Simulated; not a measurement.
# Bi8Ti4, a composed functional: a self-consistent calculation at fixed positions

Program: an electronic-structure code (development build), plane waves with its own PAW datasets. The cell matches entry 2241797 of the Crystallography Open Database, at 0.991 times its volume per atom.

## Input

Lengths are in Å, energies in eV and positions fractional. Keys for the starting density, mixing and convergence are left out.

```yaml
crystal:
  lattice:
    - [-5.747149, 0.0, 0.0]
    - [2.873575, 0.0, 9.713105]
    - [2.873575, 5.141423, 0.0]
  atoms:
    - { symbol: Bi, position: [0.04615, 0.0923, 0.25] }
    - { symbol: Bi, position: [0.20385, 0.4077, 0.25] }
    - { symbol: Bi, position: [0.95385, 0.9077, 0.75] }
    - { symbol: Bi, position: [0.79615, 0.5923, 0.75] }
    - { symbol: Bi, position: [0.4571, 0.25, 0.9142] }
    - { symbol: Bi, position: [0.7929, 0.25, 0.5858] }
    - { symbol: Bi, position: [0.5429, 0.75, 0.0858] }
    - { symbol: Bi, position: [0.2071, 0.75, 0.4142] }
    - { symbol: Ti, position: [0.49898, 0.99796, 0.25] }
    - { symbol: Ti, position: [0.75102, 0.50204, 0.25] }
    - { symbol: Ti, position: [0.50102, 0.00204, 0.75] }
    - { symbol: Ti, position: [0.24898, 0.49796, 0.75] }
kpoints:
  mp_grid: { grid: [4, 2, 4], shift: [0.0, 0.0, 0.0] }
magnetization:
  spin_polarized: false
scf:
  occupations: { method: fermi_dirac }
  lower_state_search: "off"
hamiltonian:
  pseudopotentials: { kind: paw }
  xc: { exchange: { pbe: 0.32, slater: 0.68 }, correlation: pbe }
basis:
  ecutwfc: 420
```

## Result

- Free energy: -106753.9739 eV per cell, -8896.1645 eV per atom (its zero depends on the PAW datasets)
- Energy extrapolated to zero smearing: -106753.8522 eV per cell
- Valence electrons: 168
- k-points at the start of the run: 14
- Spin: not polarised

Electrons near each atom are the smooth valence density's integral over a sphere (radii in Å: Bi 1.40, Ti 1.40). The spheres may overlap, only waves up to 11 Å⁻¹ are summed, and the values aren't ionic charges.

| Atom | Electrons |
|---|---|
| Bi 1 | 12.88 |
| Bi 2 | 12.88 |
| Bi 3 | 12.88 |
| Bi 4 | 12.88 |
| Bi 5 | 12.90 |
| Bi 6 | 12.90 |
| Bi 7 | 12.90 |
| Bi 8 | 12.90 |
| Ti 9 | 10.84 |
| Ti 10 | 10.84 |
| Ti 11 | 10.84 |
| Ti 12 | 10.84 |

Long-wave Fourier components of the smooth valence density, as the integral over the cell of the density times exp(-iG·r), in electrons:

| h k l | d, Å | Re | Im |
|---|---|---|---|
| 1 0 0 | 4.857 | -6.72 | 0.00 |
| 1 0 -1 | 4.857 | -6.72 | 0.00 |
| 1 -1 0 | 4.857 | -6.72 | 0.00 |
| 1 -1 -1 | 4.857 | 6.72 | 0.00 |
| 0 2 0 | 4.857 | 11.2 | 0.00 |
| 0 1 1 | 4.544 | -1.07 | 0.00 |
| 0 1 -1 | 4.544 | 1.07 | 0.00 |
| 1 1 0 | 3.966 | -6.27 | 0.00 |
| 1 1 -1 | 3.966 | 6.27 | 0.00 |
| 1 -2 0 | 3.966 | -6.26 | 0.00 |
| 1 -2 -1 | 3.966 | -6.26 | 0.00 |
| 1 2 0 | 3.072 | 14.9 | 0.00 |
| 1 2 -1 | 3.072 | 14.9 | 0.00 |
| 1 -3 0 | 3.072 | 14.9 | 0.00 |

This state isn't known to be the ground state.
